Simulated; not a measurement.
# Ir3GdGa2, PBE +U: a self-consistent calculation at fixed positions

Program: an electronic-structure code (development build), plane waves with its own PAW datasets. The cell is a known structure type with other elements put in, at an estimated volume. It was generated, and needn't be a real material.

## Input

Lengths are in Å, energies in eV and positions fractional. Keys for the starting density, mixing and convergence are left out.

```yaml
crystal:
  lattice:
    - [5.5302501, 0.0, 0.0]
    - [-2.76512505, 4.78934022, 0.0]
    - [0.0, 0.0, 3.86565299]
  atoms:
    - { symbol: Ir, position: [0.5, 0.0, 0.5], spin: 1.0 }
    - { symbol: Ir, position: [0.5, 0.5, 0.5], spin: -1.0 }
    - { symbol: Ir, position: [0.0, 0.5, 0.5], spin: 1.0 }
    - { symbol: Gd, position: [0.0, 0.0, 0.0], spin: -7.0 }
    - { symbol: Ga, position: [0.3333, 0.6667, 0.0] }
    - { symbol: Ga, position: [0.6666, 0.3333, 0.0] }
kpoints:
  mp_grid: { grid: [4, 4, 5], shift: [0.0, 0.0, 0.5] }
magnetization:
  spin_polarized: true
scf:
  occupations: { method: fermi_dirac }
hamiltonian:
  pseudopotentials: { kind: paw }
  xc: pbe
  hubbard:
    projectors: all-electron-ortho-atomic
    sites:
      - { species: Gd, l: f, u_eff: 4.46 }
      - { species: Ir, l: d, u_eff: 2.73 }
basis:
  ecutwfc: 420
```

## Result

- Free energy: -52701.6663 eV per cell, -8783.6111 eV per atom (its zero depends on the PAW datasets)
- Energy extrapolated to zero smearing: -52701.6245 eV per cell
- Valence electrons: 95
- k-points at the start of the run: 30
- Spin: collinear
- Total spin moment of the cell: about -7.0 μB

Electrons near each atom are the smooth valence density's integral over a sphere (radii in Å: Ir 1.40, Gd 1.40, Ga 1.40). The spheres may overlap, only waves up to 11 Å⁻¹ are summed, and the values aren't ionic charges. The spin moments are the program's own, from other spheres that don't overlap.

| Atom | Electrons | Spin moment, μB |
|---|---|---|
| Ir 1 | 16.22 | 0.06 |
| Ir 2 | 16.22 | 0.06 |
| Ir 3 | 16.22 | 0.06 |
| Gd 4 | 15.55 | -7.07 |
| Ga 5 | 12.69 | 0.00 |
| Ga 6 | 12.69 | 0.00 |

Long-wave Fourier components of the smooth valence density, as its integral over the cell times exp(-iG·r), in electrons:

| h k l | d, Å | Re | Im |
|---|---|---|---|
| 0 1 0 | 4.789 | -10.8 | 0.00 |
| 1 0 0 | 4.789 | -10.8 | 0.00 |
| 1 -1 0 | 4.789 | -10.8 | 0.00 |
| 0 0 1 | 3.866 | -3.90 | 0.00 |
| 0 1 1 | 3.008 | 11.3 | 0.00 |
| 0 1 -1 | 3.008 | 11.3 | 0.00 |
| 1 0 1 | 3.008 | 11.3 | 0.00 |
| 1 0 -1 | 3.008 | 11.3 | 0.00 |
| 1 -1 1 | 3.008 | 11.3 | 0.00 |
| 1 -1 -1 | 3.008 | 11.3 | 0.00 |
| 1 1 0 | 2.765 | 17.6 | 0.01 |
| 1 -2 0 | 2.765 | 17.6 | 0.01 |
| 2 -1 0 | 2.765 | 17.6 | 0.01 |
| 0 2 0 | 2.395 | 23.2 | 0.00 |

This state isn't known to be the ground state.
